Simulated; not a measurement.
# Te8Ce4, r2SCAN: a self-consistent calculation at fixed positions

Program: an electronic-structure code (development build), plane waves with its own PAW datasets. The cell matches entry 9008336 of the Crystallography Open Database, at 1.000 times its volume per atom.

## Input

Lengths are in Å, energies in eV and positions fractional. Keys for the starting density, mixing and convergence are left out.

```yaml
crystal:
  lattice:
    - [9.03874103, 0.0, 0.0]
    - [0.0, 4.51937052, 0.0]
    - [0.0, 0.0, 9.11872989]
  atoms:
    - { symbol: Te, position: [0.0, 0.0, 0.0], spin: 0.0 }
    - { symbol: Te, position: [0.5, 0.0, 0.0], spin: 0.0 }
    - { symbol: Te, position: [0.25, 0.5, 0.0], spin: 0.0 }
    - { symbol: Te, position: [0.75, 0.5, 0.0], spin: 0.0 }
    - { symbol: Te, position: [0.25, 0.0, 0.625], spin: 0.0 }
    - { symbol: Te, position: [0.75, 0.0, 0.625], spin: 0.0 }
    - { symbol: Te, position: [0.0, 0.5, 0.375], spin: 0.0 }
    - { symbol: Te, position: [0.5, 0.5, 0.375], spin: 0.0 }
    - { symbol: Ce, position: [0.25, 0.0, 0.26], spin: 1.0 }
    - { symbol: Ce, position: [0.75, 0.0, 0.26], spin: -1.0 }
    - { symbol: Ce, position: [0.0, 0.5, 0.74], spin: 1.0 }
    - { symbol: Ce, position: [0.5, 0.5, 0.74], spin: -1.0 }
kpoints:
  mp_grid: { grid: [2, 4, 2], shift: [0.0, 0.0, 0.5] }
magnetization:
  spin_polarized: true
scf:
  occupations: { method: gaussian, width: 0.1132 }
hamiltonian:
  pseudopotentials: { kind: paw }
  xc: r2scan
basis:
  ecutwfc: 500
```

## Result

- Free energy: -82335.2668 eV per cell, -6861.2722 eV per atom (its zero depends on the PAW datasets)
- Energy extrapolated to zero smearing: -82335.2658 eV per cell
- Valence electrons: 176
- k-points at the start of the run: 6
- Spin: collinear
- Total spin moment of the cell: about 0.0 μB

Electrons near each atom are the smooth valence density's integral over a sphere (radii in Å: Te 1.40, Ce 1.40). The spheres may overlap, only waves up to 11 Å⁻¹ are summed, and the values aren't ionic charges. The spin moments are the program's own, from other spheres that don't overlap.

| Atom | Electrons | Spin moment, μB |
|---|---|---|
| Te 1 | 14.15 | -0.02 |
| Te 2 | 14.15 | 0.02 |
| Te 3 | 14.15 | -0.02 |
| Te 4 | 14.15 | 0.02 |
| Te 5 | 14.19 | -0.01 |
| Te 6 | 14.19 | 0.01 |
| Te 7 | 14.19 | -0.01 |
| Te 8 | 14.19 | 0.01 |
| Ce 9 | 9.25 | 1.01 |
| Ce 10 | 9.25 | -1.01 |
| Ce 11 | 9.25 | 1.01 |
| Ce 12 | 9.25 | -1.01 |

Long-wave Fourier components of the smooth valence density, as its integral over the cell times exp(-iG·r), in electrons:

| h k l | d, Å | Re | Im |
|---|---|---|---|
| 0 0 1 | 9.119 | 14.6 | 0.00 |
| 0 0 2 | 4.559 | 19.6 | 0.00 |
| 0 1 1 | 4.049 | 0.00 | 6.30 |
| 0 1 -1 | 4.049 | 0.00 | -6.30 |
| 2 0 1 | 4.049 | 0.00 | -6.30 |
| 2 0 -1 | 4.049 | 0.00 | 6.30 |
| 0 1 2 | 3.210 | 0.00 | -37.5 |
| 0 1 -2 | 3.210 | 0.00 | 37.5 |
| 2 0 2 | 3.210 | 0.00 | 37.5 |
| 2 0 -2 | 3.210 | 0.00 | -37.5 |
| 2 1 0 | 3.196 | -20.3 | 0.00 |
| 2 -1 0 | 3.196 | -20.3 | 0.00 |
| 0 0 3 | 3.040 | 68.0 | 0.00 |
| 2 1 1 | 3.016 | 65.7 | 0.00 |

This state isn't known to be the ground state. An open f shell has many self-consistent states, and a run often ends in a higher one.
